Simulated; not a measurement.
# Sb2Sr2Ti2O, r2SCAN: a self-consistent calculation at fixed positions

Program: an electronic-structure code (development build), plane waves with its own PAW datasets. The cell is disordered. It was generated, and needn't be a real material.

## Input

Lengths are in Å, energies in eV and positions fractional. Keys for the starting density, mixing and convergence are left out.

```yaml
crystal:
  lattice:
    - [5.072792, -0.292486, 0.324405]
    - [-0.360462, 6.020982, 1.325893]
    - [-0.465203, -0.420489, 5.917833]
  atoms:
    - { symbol: Sb, position: [0.607413, 0.145106, 0.451114] }
    - { symbol: Sb, position: [0.119262, 0.283369, 0.496925] }
    - { symbol: Sr, position: [0.428116, 0.234985, 0.952895] }
    - { symbol: Sr, position: [0.284095, 0.75278, 0.740065] }
    - { symbol: Ti, position: [0.47805, 0.62931, 0.260922] }
    - { symbol: Ti, position: [0.002796, 0.895047, 0.261102] }
    - { symbol: O, position: [0.012697, 0.497357, 0.077564] }
kpoints:
  mp_grid: { grid: [4, 3, 3], shift: [0.5, 0.0, 0.5] }
magnetization:
  spin_polarized: false
scf:
  occupations: { method: fermi_dirac }
  lower_state_search: "off"
hamiltonian:
  pseudopotentials: { kind: paw }
  xc: r2scan
basis:
  ecutwfc: 500
```

## Result

- Free energy: -25682.0956 eV per cell, -3668.8708 eV per atom (its zero depends on the PAW datasets)
- Energy extrapolated to zero smearing: -25681.9370 eV per cell
- Valence electrons: 80
- k-points at the start of the run: 18
- Spin: not polarised

Electrons near each atom are the smooth valence density's integral over a sphere (radii in Å: Sb 1.40, Sr 1.40, Ti 1.40, O 0.95). The spheres may overlap, only waves up to 11 Å⁻¹ are summed, and the values aren't ionic charges.

| Atom | Electrons |
|---|---|
| Sb 1 | 13.34 |
| Sb 2 | 13.28 |
| Sr 3 | 8.13 |
| Sr 4 | 8.14 |
| Ti 5 | 10.58 |
| Ti 6 | 10.58 |
| O 7 | 5.44 |

Long-wave Fourier components of the smooth valence density, as its integral over the cell times exp(-iG·r), in electrons:

| h k l | d, Å | Re | Im |
|---|---|---|---|
| 0 1 0 | 6.076 | 1.53 | -8.96 |
| 0 0 1 | 5.884 | -14.4 | -17.2 |
| 1 0 0 | 5.066 | -3.03 | -12.9 |
| 0 1 1 | 4.582 | -3.92 | 12.1 |
| 1 -1 0 | 4.098 | -2.38 | 4.42 |
| 0 1 -1 | 3.944 | -12.8 | 11.8 |
| 1 0 1 | 3.848 | 6.55 | -4.25 |
| 1 0 -1 | 3.830 | -7.13 | 1.33 |
| 1 1 0 | 3.712 | 2.27 | 8.05 |
| 1 -1 -1 | 3.526 | -0.48 | -0.43 |
| 1 1 1 | 3.283 | 2.30 | -5.01 |
| 1 -1 1 | 3.220 | 2.39 | -20.0 |
| 0 2 0 | 3.038 | -13.8 | -5.74 |
| 1 1 -1 | 3.014 | -2.73 | 6.20 |

This state isn't known to be the ground state.
